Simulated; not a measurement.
# KNbO3, PBE: a self-consistent calculation at fixed positions

Program: an electronic-structure code (development build), plane waves with its own PAW datasets. The cell is a known structure type with other elements put in, at an estimated volume. It was generated, and needn't be a real material.

## Input

Lengths are in Å, energies in eV and positions fractional. Keys for the starting density, mixing and convergence are left out.

```yaml
crystal:
  lattice:
    - [3.954959, 0.0, 0.0]
    - [0.0, 3.954959, 0.0]
    - [0.0, 0.0, 3.954959]
  atoms:
    - { symbol: K, position: [0.0, 0.0, 0.0] }
    - { symbol: Nb, position: [0.5, 0.5, 0.5] }
    - { symbol: O, position: [0.5, 0.5, 0.0] }
    - { symbol: O, position: [0.0, 0.5, 0.5] }
    - { symbol: O, position: [0.5, 0.0, 0.5] }
kpoints:
  mp_grid: { grid: [5, 5, 5], shift: [0.0, 0.0, 0.0] }
magnetization:
  spin_polarized: false
scf:
  occupations: { method: fermi_dirac, width: 0.0718 }
  lower_state_search: "off"
hamiltonian:
  pseudopotentials: { kind: paw }
  xc: pbe
basis:
  ecutwfc: 420
```

## Result

- Free energy: -7797.4114 eV per cell, -1559.4823 eV per atom (its zero depends on the PAW datasets)
- Energy extrapolated to zero smearing: -7797.4114 eV per cell
- Valence electrons: 40
- k-points at the start of the run: 10
- Spin: not polarised

Electrons near each atom are the smooth valence density's integral over a sphere (radii in Å: K 1.40, Nb 1.40, O 0.95). The spheres may overlap, only waves up to 11 Å⁻¹ are summed, and the values aren't ionic charges.

| Atom | Electrons |
|---|---|
| K 1 | 7.96 |
| Nb 2 | 12.11 |
| O 3 | 5.78 |
| O 4 | 5.78 |
| O 5 | 5.78 |

Long-wave Fourier components of the smooth valence density, as its integral over the cell times exp(-iG·r), in electrons:

| h k l | d, Å | Re | Im |
|---|---|---|---|
| 0 0 1 | 3.955 | -7.33 | 0.00 |
| 0 1 0 | 3.955 | -7.33 | 0.00 |
| 1 0 0 | 3.955 | -7.33 | 0.00 |
| 0 1 1 | 2.797 | 6.52 | 0.00 |
| 0 1 -1 | 2.797 | 6.52 | 0.00 |
| 1 0 1 | 2.797 | 6.52 | 0.00 |
| 1 0 -1 | 2.797 | 6.52 | 0.00 |
| 1 1 0 | 2.797 | 6.52 | 0.00 |
| 1 -1 0 | 2.797 | 6.52 | 0.00 |
| 1 1 1 | 2.283 | 9.76 | 0.00 |
| 1 1 -1 | 2.283 | 9.76 | 0.00 |
| 1 -1 1 | 2.283 | 9.76 | 0.00 |
| 1 -1 -1 | 2.283 | 9.76 | 0.00 |
| 0 0 2 | 1.978 | 15.6 | 0.00 |

This state isn't known to be the ground state.
